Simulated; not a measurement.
# Y3Ru6Si6, r2SCAN: a self-consistent calculation at fixed positions

Program: an electronic-structure code (development build), plane waves with its own PAW datasets. The cell is a slab in vacuum. It was generated, and needn't be a real material.

## Input

Lengths are in Å, energies in eV and positions fractional. Keys for the starting density, mixing and convergence are left out.

```yaml
crystal:
  lattice:
    - [4.154407, 0.0, 0.0]
    - [-0.010087, 4.122437, 0.0]
    - [0.0, 0.0, 30.2556996]
  atoms:
    - { symbol: "Y", position: [0.188753, 0.193577, 0.3199338] }
    - { symbol: "Y", position: [0.732048, 0.720862, 0.47713025] }
    - { symbol: "Y", position: [0.209877, 0.239125, 0.6283423] }
    - { symbol: Ru, position: [0.200864, 0.695648, 0.39463881] }
    - { symbol: Ru, position: [0.764677, 0.183497, 0.55567298] }
    - { symbol: Ru, position: [0.214462, 0.712333, 0.71431296] }
    - { symbol: Ru, position: [0.69016, 0.274514, 0.38752119] }
    - { symbol: Ru, position: [0.196384, 0.746056, 0.55472596] }
    - { symbol: Ru, position: [0.724672, 0.312424, 0.7190612] }
    - { symbol: Si, position: [0.72629, 0.764223, 0.35037131] }
    - { symbol: Si, position: [0.231142, 0.188988, 0.51186768] }
    - { symbol: Si, position: [0.71069, 0.728374, 0.66634939] }
    - { symbol: Si, position: [0.686401, 0.70399, 0.2809388] }
    - { symbol: Si, position: [0.197375, 0.229705, 0.43301828] }
    - { symbol: Si, position: [0.703994, 0.69466, 0.59348731] }
kpoints:
  mp_grid: { grid: [4, 5, 1], shift: [0.5, 0.0, 0.0] }
magnetization:
  spin_polarized: false
scf:
  occupations: { method: fermi_dirac }
  lower_state_search: "off"
hamiltonian:
  pseudopotentials: { kind: paw }
  xc: r2scan
efield:
  axis: 3
  dipole_correction: true
basis:
  ecutwfc: 500
```

## Result

- Free energy: -50761.9032 eV per cell, -3384.1269 eV per atom (its zero depends on the PAW datasets)
- Energy extrapolated to zero smearing: -50761.7163 eV per cell
- Valence electrons: 153
- k-points at the start of the run: 10
- Spin: not polarised

Electrons near each atom are the smooth valence density's integral over a sphere (radii in Å: Y 1.40, Ru 1.40, Si 1.40). The spheres may overlap, only waves up to 11 Å⁻¹ are summed, and the values aren't ionic charges.

| Atom | Electrons |
|---|---|
| Y 1 | 8.89 |
| Y 2 | 8.82 |
| Y 3 | 8.86 |
| Ru 4 | 15.51 |
| Ru 5 | 15.58 |
| Ru 6 | 14.94 |
| Ru 7 | 15.50 |
| Ru 8 | 15.59 |
| Ru 9 | 14.93 |
| Si 10 | 4.23 |
| Si 11 | 3.97 |
| Si 12 | 3.76 |
| Si 13 | 3.27 |
| Si 14 | 3.92 |
| Si 15 | 4.21 |

Long-wave Fourier components of the smooth valence density, as its integral over the cell times exp(-iG·r), in electrons:

| h k l | d, Å | Re | Im |
|---|---|---|---|
| 0 0 1 | 30.256 | -100 | 15.5 |
| 0 0 2 | 15.128 | 5.93 | -1.00 |
| 0 0 3 | 10.085 | 29.8 | -17.5 |
| 0 0 4 | 7.564 | -6.85 | -0.41 |
| 0 0 5 | 6.051 | -3.18 | 39.8 |
| 0 0 6 | 5.043 | -21.2 | -49.8 |
| 0 0 7 | 4.322 | 32.5 | 21.1 |
| 1 0 0 | 4.154 | 7.53 | -1.92 |
| 0 1 0 | 4.122 | -7.55 | -1.48 |
| 1 0 1 | 4.116 | -6.05 | 2.58 |
| 1 0 -1 | 4.116 | -5.86 | -1.68 |
| 0 1 1 | 4.085 | 0.12 | -4.97 |
| 0 1 -1 | 4.085 | 2.75 | 2.92 |
| 1 0 2 | 4.006 | 0.74 | 0.53 |

This state isn't known to be the ground state.
